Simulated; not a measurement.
# ErSbO6Re2, r2SCAN: a self-consistent calculation at fixed positions

Program: an electronic-structure code (development build), plane waves with its own PAW datasets. The cell is a known structure type with other elements put in, at an estimated volume. It was generated, and needn't be a real material.

## Input

Lengths are in Å, energies in eV and positions fractional. Keys for the starting density, mixing and convergence are left out.

```yaml
crystal:
  lattice:
    - [0.0, 3.83941, 3.83941]
    - [3.83941, 0.0, 3.83941]
    - [3.83941, 3.83941, 0.0]
  atoms:
    - { symbol: Er, position: [0.5, 0.5, 0.5] }
    - { symbol: Sb, position: [0.0, 0.0, 0.0] }
    - { symbol: O, position: [0.765, 0.235, 0.235] }
    - { symbol: O, position: [0.235, 0.765, 0.235] }
    - { symbol: O, position: [0.235, 0.765, 0.765] }
    - { symbol: O, position: [0.765, 0.235, 0.765] }
    - { symbol: O, position: [0.235, 0.235, 0.765] }
    - { symbol: O, position: [0.765, 0.765, 0.235] }
    - { symbol: Re, position: [0.25, 0.25, 0.25] }
    - { symbol: Re, position: [0.75, 0.75, 0.75] }
kpoints:
  mp_grid: { grid: [4, 4, 4], shift: [0.0, 0.0, 0.0] }
magnetization:
  spin_polarized: false
scf:
  occupations: { method: gaussian, width: 0.0327 }
  lower_state_search: standard
hamiltonian:
  pseudopotentials: { kind: paw }
  xc: r2scan
basis:
  ecutwfc: 500
```

## Result

- Free energy: -43750.9336 eV per cell, -4375.0934 eV per atom (its zero depends on the PAW datasets)
- Energy extrapolated to zero smearing: -43750.9278 eV per cell
- Valence electrons: 103
- k-points at the start of the run: 36 (the crystal's symmetry wasn't imposed)
- Spin: not polarised

Electrons near each atom are the smooth valence density's integral over a sphere (radii in Å: Er 1.40, Sb 1.40, O 0.95, Re 1.40). The spheres may overlap, only waves up to 11 Å⁻¹ are summed, and the values aren't ionic charges.

| Atom | Electrons |
|---|---|
| Er 1 | 21.03 |
| Sb 2 | 16.05 |
| O 3 | 5.89 |
| O 4 | 5.89 |
| O 5 | 5.89 |
| O 6 | 5.89 |
| O 7 | 5.89 |
| O 8 | 5.89 |
| Re 9 | 13.00 |
| Re 10 | 13.00 |

Long-wave Fourier components of the smooth valence density, as its integral over the cell times exp(-iG·r), in electrons:

| h k l | d, Å | Re | Im |
|---|---|---|---|
| 0 1 0 | 4.433 | -3.54 | 0.00 |
| 1 0 0 | 4.433 | -3.53 | 0.00 |
| 1 1 1 | 4.433 | -3.53 | 0.00 |
| 0 0 1 | 4.433 | -3.53 | 0.00 |
| 0 1 1 | 3.839 | 17.1 | 0.00 |
| 1 0 1 | 3.839 | 17.1 | 0.00 |
| 1 1 0 | 3.839 | 17.1 | 0.00 |
| 1 2 1 | 2.715 | 28.2 | 0.00 |
| 2 1 1 | 2.715 | 28.2 | 0.00 |
| 0 1 -1 | 2.715 | 28.2 | 0.00 |
| 1 0 -1 | 2.715 | 28.2 | 0.00 |
| 1 1 2 | 2.715 | 28.2 | 0.00 |
| 1 -1 0 | 2.715 | 28.2 | 0.00 |
| 0 1 2 | 2.315 | -5.50 | 0.00 |

This state isn't known to be the ground state.
